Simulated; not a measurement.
# PLiS4Zn, PBE: a self-consistent calculation at fixed positions

Program: an electronic-structure code (development build), plane waves with its own PAW datasets. The cell is a slab in vacuum. It was generated, and needn't be a real material.

## Input

Lengths are in Å, energies in eV and positions fractional. Keys for the starting density, mixing and convergence are left out.

```yaml
crystal:
  lattice:
    - [6.102858, 0.0, 0.0]
    - [2.76976, 5.065314, 0.0]
    - [0.0, 0.0, 14.161444]
  atoms:
    - { symbol: P, position: [0.510056, 0.64632, 0.175831] }
    - { symbol: Li, position: [0.193184, 0.25014, 0.24539] }
    - { symbol: S, position: [0.598004, 0.345367, 0.059677] }
    - { symbol: S, position: [0.281521, 0.932779, 0.124644] }
    - { symbol: S, position: [0.823502, 0.667741, 0.215922] }
    - { symbol: S, position: [0.526458, 0.387909, 0.299071] }
    - { symbol: Zn, position: [0.833628, 0.944454, 0.080757] }
kpoints:
  mp_grid: { grid: [4, 4, 1], shift: [0.0, 0.0, 0.0] }
magnetization:
  spin_polarized: false
scf:
  occupations: { method: fermi_dirac }
  lower_state_search: "off"
hamiltonian:
  pseudopotentials: { kind: paw }
  xc: pbe
basis:
  ecutwfc: 420
```

## Result

- Free energy: -7888.2307 eV per cell, -1126.8901 eV per atom (its zero depends on the PAW datasets)
- Energy extrapolated to zero smearing: -7888.2272 eV per cell
- Valence electrons: 44
- k-points at the start of the run: 10
- Spin: not polarised

Electrons near each atom are the smooth valence density's integral over a sphere (radii in Å: P 1.39, Li 1.40, S 1.32, Zn 1.40). The spheres may overlap, only waves up to 11 Å⁻¹ are summed, and the values aren't ionic charges.

| Atom | Electrons |
|---|---|
| P 1 | 5.73 |
| Li 2 | 2.63 |
| S 3 | 5.44 |
| S 4 | 5.84 |
| S 5 | 5.41 |
| S 6 | 5.18 |
| Zn 7 | 11.21 |

Long-wave Fourier components of the smooth valence density, as its integral over the cell times exp(-iG·r), in electrons:

| h k l | d, Å | Re | Im |
|---|---|---|---|
| 0 0 1 | 14.161 | 21.3 | -30.2 |
| 0 0 2 | 7.081 | -4.35 | -20.6 |
| 1 0 0 | 5.355 | -4.92 | 10.2 |
| 1 1 0 | 5.098 | 6.32 | 5.84 |
| 0 1 0 | 5.065 | 3.20 | 2.79 |
| 1 0 1 | 5.008 | 5.57 | 11.7 |
| 1 0 -1 | 5.008 | -4.25 | 3.68 |
| 1 1 1 | 4.797 | 6.00 | 3.16 |
| 1 1 -1 | 4.797 | 3.39 | 6.98 |
| 0 1 1 | 4.769 | 11.0 | 3.97 |
| 0 1 -1 | 4.769 | 5.83 | 2.83 |
| 0 0 3 | 4.721 | -3.18 | -8.17 |
| 1 0 2 | 4.271 | 8.65 | 2.21 |
| 1 0 -2 | 4.271 | -3.27 | 6.10 |

This state isn't known to be the ground state.
